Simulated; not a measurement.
# NiCu2As2O8, PBE: a self-consistent calculation at fixed positions

Program: an electronic-structure code (development build), plane waves with its own PAW datasets. The cell is a known structure type with other elements put in, then strained and with its atoms displaced. It was generated, and needn't be a real material.

## Input

Lengths are in Å, energies in eV and positions fractional. Keys for the starting density, mixing and convergence are left out.

```yaml
crystal:
  lattice:
    - [4.790217, 0.001327, -0.012591]
    - [-2.393959, 4.068164, 0.021238]
    - [-0.020458, -2.685566, 7.422141]
  atoms:
    - { symbol: Ni, position: [0.999284, 0.005575, 0.001783] }
    - { symbol: Cu, position: [0.161358, 0.346616, 0.509391] }
    - { symbol: Cu, position: [0.833202, 0.662258, 0.48467] }
    - { symbol: As, position: [0.42441, 0.838946, 0.272497] }
    - { symbol: As, position: [0.579657, 0.152551, 0.728452] }
    - { symbol: O, position: [0.349127, 0.715178, 0.069024] }
    - { symbol: O, position: [0.644341, 0.28158, 0.932362] }
    - { symbol: O, position: [0.130129, 0.564844, 0.344348] }
    - { symbol: O, position: [0.769107, 0.896247, 0.342426] }
    - { symbol: O, position: [0.434855, 0.208129, 0.339262] }
    - { symbol: O, position: [0.868531, 0.445567, 0.655769] }
    - { symbol: O, position: [0.222813, 0.083044, 0.651828] }
    - { symbol: O, position: [0.562551, 0.78179, 0.664191] }
kpoints:
  mp_grid: { grid: [5, 5, 3], shift: [0.0, 0.0, 0.0] }
magnetization:
  spin_polarized: false
scf:
  occupations: { method: methfessel_paxton, width: 0.1336 }
  lower_state_search: "off"
hamiltonian:
  pseudopotentials: { kind: paw }
  xc: pbe
basis:
  ecutwfc: 420
```

## Result

- Free energy: -33325.3401 eV per cell, -2563.4877 eV per atom (its zero depends on the PAW datasets)
- Energy extrapolated to zero smearing: -33325.3359 eV per cell
- Valence electrons: 134
- k-points at the start of the run: 38
- Spin: not polarised

Electrons near each atom are the smooth valence density's integral over a sphere (radii in Å: Ni 1.38, Cu 1.40, As 1.40, O 0.95). The spheres may overlap, only waves up to 11 Å⁻¹ are summed, and the values aren't ionic charges.

| Atom | Electrons |
|---|---|
| Ni 1 | 16.57 |
| Cu 2 | 19.27 |
| Cu 3 | 19.42 |
| As 4 | 18.58 |
| As 5 | 18.24 |
| O 6 | 5.92 |
| O 7 | 5.92 |
| O 8 | 5.95 |
| O 9 | 5.95 |
| O 10 | 5.86 |
| O 11 | 5.88 |
| O 12 | 5.88 |
| O 13 | 5.87 |

Long-wave Fourier components of the smooth valence density, as its integral over the cell times exp(-iG·r), in electrons:

| h k l | d, Å | Re | Im |
|---|---|---|---|
| 0 0 1 | 7.432 | -30.9 | -0.93 |
| 1 -1 0 | 4.064 | 1.42 | 1.29 |
| 1 0 0 | 4.059 | 4.09 | 0.44 |
| 0 1 -1 | 3.998 | 3.67 | -1.97 |
| 1 0 -1 | 3.873 | 8.88 | 0.19 |
| 1 -1 1 | 3.860 | 10.9 | -0.58 |
| 0 1 0 | 3.831 | 9.01 | 1.19 |
| 0 0 2 | 3.716 | 19.0 | 0.86 |
| 1 -1 -1 | 3.330 | -13.8 | 1.06 |
| 1 0 1 | 3.317 | -15.8 | -0.32 |
| 0 1 -2 | 3.275 | -13.5 | -0.39 |
| 1 0 -2 | 3.031 | 48.3 | -0.16 |
| 0 1 1 | 3.017 | 46.6 | -0.84 |
| 1 -1 2 | 3.017 | 43.5 | 0.65 |

This state isn't known to be the ground state.
